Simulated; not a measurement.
# Ce2C4Si4, r2SCAN: a self-consistent calculation at fixed positions

Program: an electronic-structure code (development build), plane waves with its own PAW datasets. The cell is a known structure type with other elements put in, then strained and with its atoms displaced. It was generated, and needn't be a real material.

## Input

Lengths are in Å, energies in eV and positions fractional. Keys for the starting density, mixing and convergence are left out.

```yaml
crystal:
  lattice:
    - [6.052727, 0.142623, -0.10103]
    - [0.142623, 5.907335, -0.051365]
    - [-0.071978, -0.036594, 4.226771]
  atoms:
    - { symbol: Ce, position: [0.995577, 0.011205, 0.995637] }
    - { symbol: Ce, position: [0.499857, 0.491084, 0.002599] }
    - { symbol: C, position: [0.152695, 0.663872, 0.510402] }
    - { symbol: C, position: [0.33324, 0.153085, 0.492242] }
    - { symbol: C, position: [0.838491, 0.343193, 0.501603] }
    - { symbol: C, position: [0.671118, 0.83255, 0.504625] }
    - { symbol: Si, position: [0.360358, 0.854061, 0.512831] }
    - { symbol: Si, position: [0.142563, 0.362895, 0.500409] }
    - { symbol: Si, position: [0.646649, 0.133868, 0.489871] }
    - { symbol: Si, position: [0.860456, 0.638076, 0.501261] }
kpoints:
  mp_grid: { grid: [3, 3, 4], shift: [0.5, 0.0, 0.0] }
magnetization:
  spin_polarized: false
scf:
  occupations: { method: cold, width: 0.1079 }
  lower_state_search: standard
hamiltonian:
  pseudopotentials: { kind: paw }
  xc: r2scan
basis:
  ecutwfc: 500
```

## Result

- Free energy: -16738.9981 eV per cell, -1673.8998 eV per atom (its zero depends on the PAW datasets)
- Energy extrapolated to zero smearing: -16738.9905 eV per cell
- Valence electrons: 56
- k-points at the start of the run: 19
- Spin: not polarised

Electrons near each atom are the smooth valence density's integral over a sphere (radii in Å: Ce 1.40, C 1.06, Si 1.40). The spheres may overlap, only waves up to 11 Å⁻¹ are summed, and the values aren't ionic charges.

| Atom | Electrons |
|---|---|
| Ce 1 | 9.36 |
| Ce 2 | 9.37 |
| C 3 | 4.28 |
| C 4 | 4.28 |
| C 5 | 4.26 |
| C 6 | 4.35 |
| Si 7 | 4.75 |
| Si 8 | 5.01 |
| Si 9 | 4.73 |
| Si 10 | 5.33 |

Long-wave Fourier components of the smooth valence density, as its integral over the cell times exp(-iG·r), in electrons:

| h k l | d, Å | Re | Im |
|---|---|---|---|
| 1 0 0 | 6.045 | 0.48 | 0.45 |
| 0 1 0 | 5.902 | -0.04 | -0.77 |
| 1 1 0 | 4.326 | 7.29 | 0.00 |
| 0 0 1 | 4.225 | -6.39 | 0.32 |
| 1 -1 0 | 4.127 | 7.17 | 0.07 |
| 1 0 -1 | 3.518 | -0.57 | -0.43 |
| 0 1 -1 | 3.462 | 0.56 | -1.14 |
| 1 0 1 | 3.410 | -0.34 | 0.36 |
| 0 1 1 | 3.409 | -0.42 | -0.92 |
| 1 1 -1 | 3.078 | 14.3 | 0.02 |
| 2 0 0 | 3.022 | 3.63 | 0.20 |
| 1 1 1 | 2.970 | 13.4 | 0.36 |
| 1 -1 -1 | 2.969 | 13.2 | 0.65 |
| 0 2 0 | 2.951 | 3.85 | -0.26 |

This state isn't known to be the ground state.
